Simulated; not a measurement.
# La4Pb2Zn10, PBE: a self-consistent calculation at fixed positions

Program: an electronic-structure code (development build), plane waves with its own PAW datasets. The cell is disordered. It was generated, and needn't be a real material.

## Input

Lengths are in Å, energies in eV and positions fractional. Keys for the starting density, mixing and convergence are left out.

```yaml
crystal:
  lattice:
    - [7.845064, -0.230083, 1.259349]
    - [0.12231, 6.737912, 0.501427]
    - [0.99197, 0.277998, 7.488127]
  atoms:
    - { symbol: La, position: [0.735746, 0.30897, 0.467893] }
    - { symbol: La, position: [0.566209, 0.520522, 0.90132] }
    - { symbol: La, position: [0.280527, 0.264948, 0.327959] }
    - { symbol: La, position: [0.888764, 0.808898, 0.46981] }
    - { symbol: Pb, position: [0.188999, 0.903491, 0.664456] }
    - { symbol: Pb, position: [0.570193, 0.002927, 0.840429] }
    - { symbol: Zn, position: [0.539977, 0.945659, 0.397962] }
    - { symbol: Zn, position: [0.290272, 0.788343, 0.30383] }
    - { symbol: Zn, position: [0.014715, 0.243344, 0.101227] }
    - { symbol: Zn, position: [0.935877, 0.17744, 0.775976] }
    - { symbol: Zn, position: [0.219275, 0.746537, 0.999814] }
    - { symbol: Zn, position: [0.927197, 0.583426, 0.97372] }
    - { symbol: Zn, position: [0.103406, 0.510219, 0.648567] }
    - { symbol: Zn, position: [0.282421, 0.210868, 0.822399] }
    - { symbol: Zn, position: [0.431252, 0.597278, 0.55564] }
    - { symbol: Zn, position: [0.704011, 0.154459, 0.093799] }
kpoints:
  mp_grid: { grid: [3, 3, 3], shift: [0.0, 0.5, 0.0] }
magnetization:
  spin_polarized: false
scf:
  occupations: { method: cold, width: 0.017 }
  lower_state_search: "off"
hamiltonian:
  pseudopotentials: { kind: paw }
  xc: pbe
basis:
  ecutwfc: 420
```

## Result

- Free energy: -82003.2778 eV per cell, -5125.2049 eV per atom (its zero depends on the PAW datasets)
- Energy extrapolated to zero smearing: -82003.2778 eV per cell
- Valence electrons: 192
- k-points at the start of the run: 14
- Spin: not polarised

Electrons near each atom are the smooth valence density's integral over a sphere (radii in Å: La 1.40, Pb 1.40, Zn 1.40). The spheres may overlap, only waves up to 11 Å⁻¹ are summed, and the values aren't ionic charges.

| Atom | Electrons |
|---|---|
| La 1 | 8.25 |
| La 2 | 8.25 |
| La 3 | 8.20 |
| La 4 | 8.25 |
| Pb 5 | 12.25 |
| Pb 6 | 12.16 |
| Zn 7 | 11.34 |
| Zn 8 | 11.28 |
| Zn 9 | 11.28 |
| Zn 10 | 11.25 |
| Zn 11 | 11.16 |
| Zn 12 | 11.14 |
| Zn 13 | 11.37 |
| Zn 14 | 11.22 |
| Zn 15 | 11.32 |
| Zn 16 | 11.34 |

Long-wave Fourier components of the smooth valence density, as its integral over the cell times exp(-iG·r), in electrons:

| h k l | d, Å | Re | Im |
|---|---|---|---|
| 1 0 0 | 7.614 | 2.74 | -19.0 |
| 0 0 1 | 7.194 | 3.17 | 20.4 |
| 0 1 0 | 6.711 | 10.1 | -3.64 |
| 1 0 1 | 6.192 | 19.9 | 16.9 |
| 0 1 1 | 5.222 | 2.18 | -21.6 |
| 1 -1 0 | 5.119 | -35.4 | 13.9 |
| 1 1 0 | 4.954 | 7.65 | -5.54 |
| 1 1 1 | 4.729 | -3.12 | -6.57 |
| 0 1 -1 | 4.643 | -4.10 | -12.5 |
| 1 0 -1 | 4.610 | 6.78 | 0.68 |
| 1 -1 1 | 4.391 | -6.15 | 6.32 |
| 1 -1 -1 | 3.981 | -12.6 | -13.8 |
| 2 0 1 | 3.853 | 8.33 | 4.90 |
| 2 0 0 | 3.807 | -1.73 | -5.62 |

This state isn't known to be the ground state.
